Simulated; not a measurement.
# Ni5Tb, a composed functional: a self-consistent calculation at fixed positions

Program: an electronic-structure code (development build), plane waves with its own PAW datasets. The cell is a known structure type with other elements put in, at an estimated volume. It was generated, and needn't be a real material.

## Input

Lengths are in Å, energies in eV and positions fractional. Keys for the starting density, mixing and convergence are left out.

```yaml
crystal:
  lattice:
    - [4.924533, 0.0, 0.0]
    - [-2.462266, 4.264773, 0.0]
    - [0.0, 0.0, 4.014268]
  atoms:
    - { symbol: Ni, position: [0.5, 0.0, 0.5] }
    - { symbol: Ni, position: [0.5, 0.5, 0.5] }
    - { symbol: Ni, position: [0.0, 0.5, 0.5] }
    - { symbol: Tb, position: [0.0, 0.0, 0.0] }
    - { symbol: Ni, position: [0.3333, 0.6667, 0.0] }
    - { symbol: Ni, position: [0.6666, 0.3333, 0.0] }
kpoints:
  mp_grid: { grid: [3, 3, 3], shift: [0, 0, 0] }
magnetization:
  spin_polarized: false
scf:
  occupations: { method: fermi_dirac }
hamiltonian:
  pseudopotentials: { kind: paw }
  xc: { preset: r2scan0, exx: 0.121 }
basis:
  ecutwfc: 500
```

## Result

The hybrid ran on the mesh above. Its free energy and density were then corrected to a 4×4×5 mesh, by adding the change that an r2SCAN run showed between the two meshes.

- Free energy: -39169.0080 eV per cell, -6528.1680 eV per atom (its zero depends on the PAW datasets)
- Valence electrons: 109
- Spin: not polarised

Electrons near each atom are the smooth valence density's integral over a sphere (radii in Å: Ni 1.38, Tb 1.40). The spheres may overlap, only waves up to 11 Å⁻¹ are summed, and the values aren't ionic charges.

| Atom | Electrons |
|---|---|
| Ni 1 | 17.86 |
| Ni 2 | 17.86 |
| Ni 3 | 17.86 |
| Tb 4 | 16.71 |
| Ni 5 | 17.87 |
| Ni 6 | 17.87 |

Long-wave Fourier components of the smooth valence density, as its integral over the cell times exp(-iG·r), in electrons:

| h k l | d, Å | Re | Im |
|---|---|---|---|
| 0 1 0 | 4.265 | -16.8 | 0.00 |
| 1 0 0 | 4.265 | -16.8 | 0.00 |
| 1 -1 0 | 4.265 | -16.8 | 0.00 |
| 0 0 1 | 4.014 | -1.36 | 0.00 |
| 0 1 1 | 2.923 | 11.3 | 0.00 |
| 0 1 -1 | 2.923 | 11.3 | 0.00 |
| 1 0 1 | 2.923 | 11.3 | 0.00 |
| 1 0 -1 | 2.923 | 11.3 | 0.00 |
| 1 -1 1 | 2.923 | 11.3 | 0.00 |
| 1 -1 -1 | 2.923 | 11.3 | 0.00 |
| 1 1 0 | 2.462 | 21.8 | 0.01 |
| 1 -2 0 | 2.462 | 21.8 | 0.01 |
| 2 -1 0 | 2.462 | 21.8 | 0.02 |
| 0 2 0 | 2.132 | 30.3 | 0.00 |

This state isn't known to be the ground state.
